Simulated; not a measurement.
# In2Cd2Re2, PBE: a self-consistent calculation at fixed positions

Program: an electronic-structure code (development build), plane waves with its own PAW datasets. The cell is disordered. It was generated, and needn't be a real material.

## Input

Lengths are in Å, energies in eV and positions fractional. Keys for the starting density, mixing and convergence are left out.

```yaml
crystal:
  lattice:
    - [4.522258, -0.355108, -0.25005]
    - [0.212519, 4.31838, 0.514317]
    - [-0.529009, 1.132025, 6.014034]
  atoms:
    - { symbol: In, position: [0.167554, 0.504518, 0.055671] }
    - { symbol: In, position: [0.974188, 0.094458, 0.835382] }
    - { symbol: Cd, position: [0.516436, 0.010069, 0.046883] }
    - { symbol: Cd, position: [0.749509, 0.808389, 0.544497] }
    - { symbol: Re, position: [0.246087, 0.504544, 0.520345] }
    - { symbol: Re, position: [0.709788, 0.413805, 0.287962] }
kpoints:
  mp_grid: { grid: [4, 4, 3], shift: [0.0, 0.5, 0.5] }
magnetization:
  spin_polarized: false
scf:
  occupations: { method: fermi_dirac }
  lower_state_search: "off"
hamiltonian:
  pseudopotentials: { kind: paw }
  xc: pbe
basis:
  ecutwfc: 420
```

## Result

- Free energy: -49431.9621 eV per cell, -8238.6604 eV per atom (its zero depends on the PAW datasets)
- Energy extrapolated to zero smearing: -49431.8660 eV per cell
- Valence electrons: 96
- k-points at the start of the run: 24
- Spin: not polarised

Electrons near each atom are the smooth valence density's integral over a sphere (radii in Å: In 1.40, Cd 1.40, Re 1.40). The spheres may overlap, only waves up to 11 Å⁻¹ are summed, and the values aren't ionic charges.

| Atom | Electrons |
|---|---|
| In 1 | 11.96 |
| In 2 | 11.95 |
| Cd 3 | 19.20 |
| Cd 4 | 19.20 |
| Re 5 | 13.54 |
| Re 6 | 13.77 |

Long-wave Fourier components of the smooth valence density, as its integral over the cell times exp(-iG·r), in electrons:

| h k l | d, Å | Re | Im |
|---|---|---|---|
| 0 0 1 | 5.804 | 0.30 | -5.30 |
| 1 0 0 | 4.489 | -4.28 | 10.8 |
| 0 1 0 | 4.161 | 0.01 | 3.59 |
| 0 1 1 | 3.977 | 12.2 | -2.18 |
| 1 0 -1 | 3.841 | -8.73 | -25.3 |
| 1 0 1 | 3.317 | -2.72 | 0.55 |
| 1 -1 -1 | 3.124 | -12.8 | -17.9 |
| 1 1 0 | 3.068 | -16.9 | 13.1 |
| 1 -1 0 | 3.036 | -2.08 | 17.4 |
| 0 1 -1 | 2.993 | 18.2 | -25.2 |
| 0 0 2 | 2.902 | 24.8 | -10.8 |
| 1 1 1 | 2.848 | -3.80 | -2.57 |
| 0 1 2 | 2.794 | 16.0 | 14.1 |
| 1 0 -2 | 2.623 | -6.63 | -15.8 |

This state isn't known to be the ground state.
